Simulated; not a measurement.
# Mg6Pt2, r2SCAN: a self-consistent calculation at fixed positions

Program: an electronic-structure code (development build), plane waves with its own PAW datasets. The cell is a crystal's, with a point defect. It was generated, and needn't be a real material.

## Input

Lengths are in Å, energies in eV and positions fractional. Keys for the starting density, mixing and convergence are left out.

```yaml
crystal:
  lattice:
    - [4.51154, -0.060144, -0.013915]
    - [-2.307856, 4.090949, 0.005908]
    - [-0.0253, -0.002204, 8.082369]
  atoms:
    - { symbol: Mg, position: [0.967822, 0.995799, 0.246625] }
    - { symbol: Mg, position: [0.005711, 0.995385, 0.752634] }
    - { symbol: Mg, position: [0.316816, 0.650442, 0.254016] }
    - { symbol: Pt, position: [0.678385, 0.333623, 0.754325] }
    - { symbol: Mg, position: [0.305239, 0.649676, 0.578566] }
    - { symbol: Mg, position: [0.657381, 0.33611, 0.081647] }
    - { symbol: Mg, position: [0.315186, 0.664038, 0.916785] }
    - { symbol: Pt, position: [0.646369, 0.319602, 0.417824] }
kpoints:
  mp_grid: { grid: [5, 5, 3], shift: [0.0, 0.5, 0.0] }
magnetization:
  spin_polarized: false
scf:
  occupations: { method: fermi_dirac }
  lower_state_search: "off"
hamiltonian:
  pseudopotentials: { kind: paw }
  xc: r2scan
basis:
  ecutwfc: 500
```

## Result

- Free energy: -36634.6064 eV per cell, -4579.3258 eV per atom (its zero depends on the PAW datasets)
- Energy extrapolated to zero smearing: -36634.5602 eV per cell
- Valence electrons: 96
- k-points at the start of the run: 38
- Spin: not polarised

Electrons near each atom are the smooth valence density's integral over a sphere (radii in Å: Mg 1.40, Pt 1.40). The spheres may overlap, only waves up to 11 Å⁻¹ are summed, and the values aren't ionic charges.

| Atom | Electrons |
|---|---|
| Mg 1 | 9.02 |
| Mg 2 | 9.10 |
| Mg 3 | 9.21 |
| Pt 4 | 17.10 |
| Mg 5 | 9.01 |
| Mg 6 | 9.13 |
| Mg 7 | 9.06 |
| Pt 8 | 16.94 |

Long-wave Fourier components of the smooth valence density, as its integral over the cell times exp(-iG·r), in electrons:

| h k l | d, Å | Re | Im |
|---|---|---|---|
| 0 0 1 | 8.082 | -5.96 | 3.63 |
| 0 1 0 | 4.060 | -14.3 | -10.8 |
| 0 0 2 | 4.041 | -18.1 | 6.22 |
| 1 -1 0 | 3.987 | -14.6 | -9.46 |
| 1 0 0 | 3.900 | -11.7 | 8.62 |
| 0 1 -1 | 3.629 | -0.04 | 5.40 |
| 0 1 1 | 3.627 | 4.00 | 2.68 |
| 1 -1 -1 | 3.583 | -1.61 | 5.91 |
| 1 -1 1 | 3.569 | 6.11 | 0.19 |
| 1 0 -1 | 3.520 | 4.22 | -3.22 |
| 1 0 1 | 3.505 | 1.29 | -1.34 |
| 0 1 -2 | 2.865 | -15.5 | 2.13 |
| 0 1 2 | 2.863 | -9.89 | 0.21 |
| 1 -1 -2 | 2.846 | -15.3 | 2.26 |

This state isn't known to be the ground state.
